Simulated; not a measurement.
# Ca4OBi2, r2SCAN: a self-consistent calculation at fixed positions

Program: an electronic-structure code (development build), plane waves with its own PAW datasets. The cell is a known structure type with other elements put in, at an estimated volume. It was generated, and needn't be a real material.

## Input

Lengths are in Å, energies in eV and positions fractional. Keys for the starting density, mixing and convergence are left out.

```yaml
crystal:
  lattice:
    - [0.0, 4.80904, 0.0]
    - [4.80904, 0.0, 0.0]
    - [2.40452, 2.40452, -8.401682]
  atoms:
    - { symbol: Ca, position: [0.5, 0.0, 0.0] }
    - { symbol: Ca, position: [0.0, 0.5, 0.0] }
    - { symbol: Ca, position: [0.3332, 0.3332, 0.3336] }
    - { symbol: Ca, position: [0.6668, 0.6668, 0.6664] }
    - { symbol: O, position: [0.5, 0.5, 0.0] }
    - { symbol: Bi, position: [0.1387, 0.1387, 0.7226] }
    - { symbol: Bi, position: [0.8613, 0.8613, 0.2774] }
kpoints:
  mp_grid: { grid: [4, 4, 2], shift: [0.0, 0.0, 0.5] }
magnetization:
  spin_polarized: false
scf:
  occupations: { method: gaussian, width: 0.0127 }
  lower_state_search: "off"
hamiltonian:
  pseudopotentials: { kind: paw }
  xc: r2scan
basis:
  ecutwfc: 500
```

## Result

- Free energy: -32686.8109 eV per cell, -4669.5444 eV per atom (its zero depends on the PAW datasets)
- Energy extrapolated to zero smearing: -32686.8109 eV per cell
- Valence electrons: 76
- k-points at the start of the run: 10
- Spin: not polarised

Electrons near each atom are the smooth valence density's integral over a sphere (radii in Å: Ca 1.40, O 0.95, Bi 1.40). The spheres may overlap, only waves up to 11 Å⁻¹ are summed, and the values aren't ionic charges.

| Atom | Electrons |
|---|---|
| Ca 1 | 8.48 |
| Ca 2 | 8.48 |
| Ca 3 | 8.31 |
| Ca 4 | 8.31 |
| O 5 | 5.63 |
| Bi 6 | 13.05 |
| Bi 7 | 13.05 |

Long-wave Fourier components of the smooth valence density, as its integral over the cell times exp(-iG·r), in electrons:

| h k l | d, Å | Re | Im |
|---|---|---|---|
| 0 0 1 | 8.402 | 10.2 | 0.00 |
| 0 1 0 | 4.623 | 1.80 | 0.00 |
| 0 1 1 | 4.623 | 1.80 | 0.00 |
| 1 0 0 | 4.623 | 1.80 | 0.00 |
| 1 0 1 | 4.623 | 1.80 | 0.00 |
| 0 0 2 | 4.201 | -7.67 | 0.00 |
| 0 1 2 | 3.649 | -8.93 | 0.00 |
| 0 1 -1 | 3.649 | -8.93 | 0.00 |
| 1 0 2 | 3.649 | -8.93 | 0.00 |
| 1 0 -1 | 3.649 | -8.93 | 0.00 |
| 1 1 1 | 3.401 | 22.9 | 0.00 |
| 1 -1 0 | 3.401 | 22.9 | 0.00 |
| 1 1 0 | 3.152 | -15.6 | 0.00 |
| 1 1 2 | 3.152 | -15.6 | 0.00 |

This state isn't known to be the ground state.
